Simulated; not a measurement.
# Cr8, r2SCAN: a self-consistent calculation at fixed positions

Program: an electronic-structure code (development build), plane waves with its own PAW datasets. The cell is strained, with displaced atoms. It was generated, and needn't be a real material.

## Input

Lengths are in Å, energies in eV and positions fractional. Keys for the starting density, mixing and convergence are left out.

```yaml
crystal:
  lattice:
    - [0.021081, 3.559411, 3.551627]
    - [1.799922, -1.781363, 3.563825]
    - [3.541599, 3.555155, 0.025336]
  atoms:
    - { symbol: Cr, position: [0.959493, 0.002623, 0.037688] }
    - { symbol: Cr, position: [0.996461, 0.036226, 0.511715] }
    - { symbol: Cr, position: [0.990201, 0.484851, 0.744056] }
    - { symbol: Cr, position: [0.994689, 0.462532, 0.239306] }
    - { symbol: Cr, position: [0.495987, 0.027269, 0.008188] }
    - { symbol: Cr, position: [0.531697, 0.013564, 0.494322] }
    - { symbol: Cr, position: [0.498252, 0.478479, 0.748522] }
    - { symbol: Cr, position: [0.493733, 0.530963, 0.221882] }
kpoints:
  mp_grid: { grid: [5, 5, 4], shift: [0.5, 0.0, 0.5] }
magnetization:
  spin_polarized: false
scf:
  occupations: { method: fermi_dirac, width: 0.0142 }
  lower_state_search: "off"
hamiltonian:
  pseudopotentials: { kind: paw }
  xc: r2scan
basis:
  ecutwfc: 500
```

## Result

- Free energy: -27054.9249 eV per cell, -3381.8656 eV per atom (its zero depends on the PAW datasets)
- Energy extrapolated to zero smearing: -27054.9213 eV per cell
- Valence electrons: 112
- k-points at the start of the run: 50
- Spin: not polarised

Electrons near each atom are the smooth valence density's integral over a sphere (radii in Å: Cr 1.40). The spheres may overlap, only waves up to 11 Å⁻¹ are summed, and the values aren't ionic charges.

| Atom | Electrons |
|---|---|
| Cr 1 | 14.20 |
| Cr 2 | 14.29 |
| Cr 3 | 14.11 |
| Cr 4 | 14.24 |
| Cr 5 | 14.25 |
| Cr 6 | 14.18 |
| Cr 7 | 14.21 |
| Cr 8 | 14.12 |

Long-wave Fourier components of the smooth valence density, as its integral over the cell times exp(-iG·r), in electrons:

| h k l | d, Å | Re | Im |
|---|---|---|---|
| 1 0 1 | 4.293 | -2.34 | -1.05 |
| 0 0 1 | 4.259 | 1.94 | -2.63 |
| 0 1 0 | 4.124 | 0.18 | -8.63 |
| 1 0 0 | 4.085 | -0.16 | 5.50 |
| 1 1 0 | 3.551 | 0.28 | 0.29 |
| 1 1 1 | 3.278 | -2.45 | 1.79 |
| 0 1 -1 | 3.253 | -3.92 | 4.46 |
| 1 -1 1 | 2.742 | 6.01 | -2.63 |
| 0 1 1 | 2.738 | -0.13 | -1.36 |
| 1 -1 0 | 2.515 | -0.47 | 6.47 |
| 1 0 2 | 2.509 | -0.61 | -0.24 |
| 2 1 1 | 2.407 | 0.67 | 5.96 |
| 2 0 1 | 2.403 | 1.76 | 5.42 |
| 1 1 -1 | 2.385 | 3.11 | 2.64 |

This state isn't known to be the ground state.
